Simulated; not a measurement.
# Sc2Bi4, PBE: a self-consistent calculation at fixed positions

Program: an electronic-structure code (development build), plane waves with its own PAW datasets. The cell is disordered. It was generated, and needn't be a real material.

## Input

Lengths are in Å, energies in eV and positions fractional. Keys for the starting density, mixing and convergence are left out.

```yaml
crystal:
  lattice:
    - [5.954612, 0.105574, -0.497509]
    - [0.015201, 6.102443, 0.646432]
    - [-0.627703, 0.648286, 4.975508]
  atoms:
    - { symbol: Sc, position: [0.671287, 0.360852, 0.014584] }
    - { symbol: Sc, position: [0.917013, 0.781184, 0.254973] }
    - { symbol: Bi, position: [0.908427, 0.125089, 0.636996] }
    - { symbol: Bi, position: [0.144087, 0.504558, 0.864354] }
    - { symbol: Bi, position: [0.376298, 0.096374, 0.427561] }
    - { symbol: Bi, position: [0.441863, 0.611233, 0.386111] }
kpoints:
  mp_grid: { grid: [3, 3, 4], shift: [0.0, 0.5, 0.5] }
magnetization:
  spin_polarized: false
scf:
  occupations: { method: gaussian, width: 0.0142 }
  lower_state_search: "off"
hamiltonian:
  pseudopotentials: { kind: paw }
  xc: pbe
basis:
  ecutwfc: 420
```

## Result

- Free energy: -53858.1082 eV per cell, -8976.3514 eV per atom (its zero depends on the PAW datasets)
- Energy extrapolated to zero smearing: -53858.1075 eV per cell
- Valence electrons: 82
- k-points at the start of the run: 18
- Spin: not polarised

Electrons near each atom are the smooth valence density's integral over a sphere (radii in Å: Sc 1.40, Bi 1.40). The spheres may overlap, only waves up to 11 Å⁻¹ are summed, and the values aren't ionic charges.

| Atom | Electrons |
|---|---|
| Sc 1 | 9.42 |
| Sc 2 | 9.36 |
| Bi 3 | 12.91 |
| Bi 4 | 12.91 |
| Bi 5 | 12.86 |
| Bi 6 | 12.96 |

Long-wave Fourier components of the smooth valence density, as its integral over the cell times exp(-iG·r), in electrons:

| h k l | d, Å | Re | Im |
|---|---|---|---|
| 0 1 0 | 5.960 | -7.10 | -5.55 |
| 1 0 0 | 5.840 | 1.18 | -3.49 |
| 0 0 1 | 4.809 | -10.5 | -4.54 |
| 1 1 0 | 4.305 | 8.94 | 6.97 |
| 0 1 1 | 4.272 | -4.21 | -2.80 |
| 1 0 -1 | 4.171 | 7.87 | -7.70 |
| 1 -1 0 | 4.050 | 0.80 | 3.76 |
| 1 -1 -1 | 3.713 | 7.36 | 4.15 |
| 1 0 1 | 3.378 | 7.98 | 18.5 |
| 0 1 -1 | 3.371 | -28.1 | 0.49 |
| 1 1 1 | 3.233 | -1.00 | 9.93 |
| 1 1 -1 | 3.182 | -0.68 | 4.96 |
| 0 2 0 | 2.980 | 5.11 | -14.8 |
| 2 0 0 | 2.920 | 6.94 | 12.5 |

This state isn't known to be the ground state.
